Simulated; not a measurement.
# Gd4Si4, PBE: a self-consistent calculation at fixed positions

Program: an electronic-structure code (development build), plane waves with its own PAW datasets. The cell is strained, with displaced atoms. It was generated, and needn't be a real material.

## Input

Lengths are in Å, energies in eV and positions fractional. Keys for the starting density, mixing and convergence are left out.

```yaml
crystal:
  lattice:
    - [8.116477, 0.063297, -0.022668]
    - [0.030628, 3.960602, -0.001914]
    - [-0.016356, -0.002855, 5.950767]
  atoms:
    - { symbol: Gd, position: [0.179377, 0.234803, 0.391953] }
    - { symbol: Gd, position: [0.321494, 0.763773, 0.874537] }
    - { symbol: Gd, position: [0.683153, 0.227976, 0.113028] }
    - { symbol: Gd, position: [0.821391, 0.739838, 0.617539] }
    - { symbol: Si, position: [0.536995, 0.247804, 0.630512] }
    - { symbol: Si, position: [0.970378, 0.749173, 0.122196] }
    - { symbol: Si, position: [0.030156, 0.222898, 0.873002] }
    - { symbol: Si, position: [0.466036, 0.73757, 0.366533] }
kpoints:
  mp_grid: { grid: [3, 5, 3], shift: [0.5, 0.5, 0.5] }
magnetization:
  spin_polarized: false
scf:
  occupations: { method: fermi_dirac }
  lower_state_search: "off"
hamiltonian:
  pseudopotentials: { kind: paw }
  xc: pbe
basis:
  ecutwfc: 420
```

## Result

- Free energy: -39849.8535 eV per cell, -4981.2317 eV per atom (its zero depends on the PAW datasets)
- Energy extrapolated to zero smearing: -39848.1567 eV per cell
- Valence electrons: 88
- k-points at the start of the run: 23
- Spin: not polarised

Electrons near each atom are the smooth valence density's integral over a sphere (radii in Å: Gd 1.40, Si 1.40). The spheres may overlap, only waves up to 11 Å⁻¹ are summed, and the values aren't ionic charges.

| Atom | Electrons |
|---|---|
| Gd 1 | 15.83 |
| Gd 2 | 15.84 |
| Gd 3 | 15.84 |
| Gd 4 | 15.84 |
| Si 5 | 3.29 |
| Si 6 | 3.33 |
| Si 7 | 3.34 |
| Si 8 | 3.27 |

Long-wave Fourier components of the smooth valence density, as its integral over the cell times exp(-iG·r), in electrons:

| h k l | d, Å | Re | Im |
|---|---|---|---|
| 1 0 0 | 8.116 | 0.39 | 0.22 |
| 0 0 1 | 5.951 | -0.63 | 1.61 |
| 1 0 -1 | 4.812 | -11.9 | 1.49 |
| 1 0 1 | 4.786 | -10.5 | 1.11 |
| 2 0 0 | 4.058 | -25.7 | 0.49 |
| 0 1 0 | 3.960 | 3.51 | 0.14 |
| 1 1 0 | 3.581 | -0.40 | -1.43 |
| 1 -1 0 | 3.538 | -0.71 | -0.91 |
| 2 0 -1 | 3.361 | 22.3 | 0.54 |
| 2 0 1 | 3.344 | -21.7 | -0.16 |
| 0 1 -1 | 3.298 | 27.6 | 1.14 |
| 0 1 1 | 3.296 | -24.0 | -1.27 |
| 1 1 -1 | 3.073 | 25.9 | 1.97 |
| 1 1 1 | 3.064 | 28.7 | 1.51 |

This state isn't known to be the ground state.
